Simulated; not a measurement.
# Cd, PBE: a self-consistent calculation at fixed positions

Program: an electronic-structure code (development build), plane waves with its own PAW datasets. The system is an isolated atom, molecule or cluster in a periodic box.

## Input

Lengths are in Å, energies in eV and positions fractional. Keys for the starting density, mixing and convergence are left out.

```yaml
crystal:
  lattice:
    - [7.138738, 0.0, 0.0]
    - [0.0, 7.178887, 0.0]
    - [0.0, 0.0, 6.427412]
  atoms:
    - { symbol: Cd, position: [0.94617, 0.481061, 0.287386] }
kpoints:
  mp_grid: { grid: [1, 1, 1], shift: [0.0, 0.0, 0.0] }
magnetization:
  spin_polarized: false
scf:
  occupations: { method: fermi_dirac }
  lower_state_search: "off"
hamiltonian:
  pseudopotentials: { kind: paw }
  xc: pbe
basis:
  ecutwfc: 420
```

## Result

- Free energy: -8253.8629 eV per cell, -8253.8629 eV per atom (its zero depends on the PAW datasets)
- Energy extrapolated to zero smearing: -8253.8629 eV per cell
- Valence electrons: 20
- k-points at the start of the run: 1
- Spin: not polarised

Electrons near each atom are the smooth valence density's integral over a sphere (radii in Å: Cd 1.40). The spheres may overlap, only waves up to 11 Å⁻¹ are summed, and the values aren't ionic charges.

| Atom | Electrons |
|---|---|
| Cd 1 | 18.58 |

Long-wave Fourier components of the smooth valence density, as its integral over the cell times exp(-iG·r), in electrons:

| h k l | d, Å | Re | Im |
|---|---|---|---|
| 0 1 0 | 7.179 | -18.3 | -2.19 |
| 1 0 0 | 7.139 | 17.4 | 6.11 |
| 0 0 1 | 6.427 | -4.20 | -17.6 |
| 1 1 0 | 5.062 | -15.3 | -7.55 |
| 1 -1 0 | 5.062 | -16.7 | -3.72 |
| 0 1 1 | 4.789 | 1.94 | 16.7 |
| 0 1 -1 | 4.789 | 5.82 | -15.8 |
| 1 0 1 | 4.777 | 1.73 | -16.7 |
| 1 0 -1 | 4.777 | -9.10 | 14.1 |
| 1 1 1 | 3.977 | -3.46 | 15.3 |
| 1 1 -1 | 3.977 | 10.0 | -12.1 |
| 1 -1 1 | 3.977 | 0.25 | 15.7 |
| 1 -1 -1 | 3.977 | 6.88 | -14.1 |
| 0 2 0 | 3.589 | 14.6 | 3.53 |

This state isn't known to be the ground state.
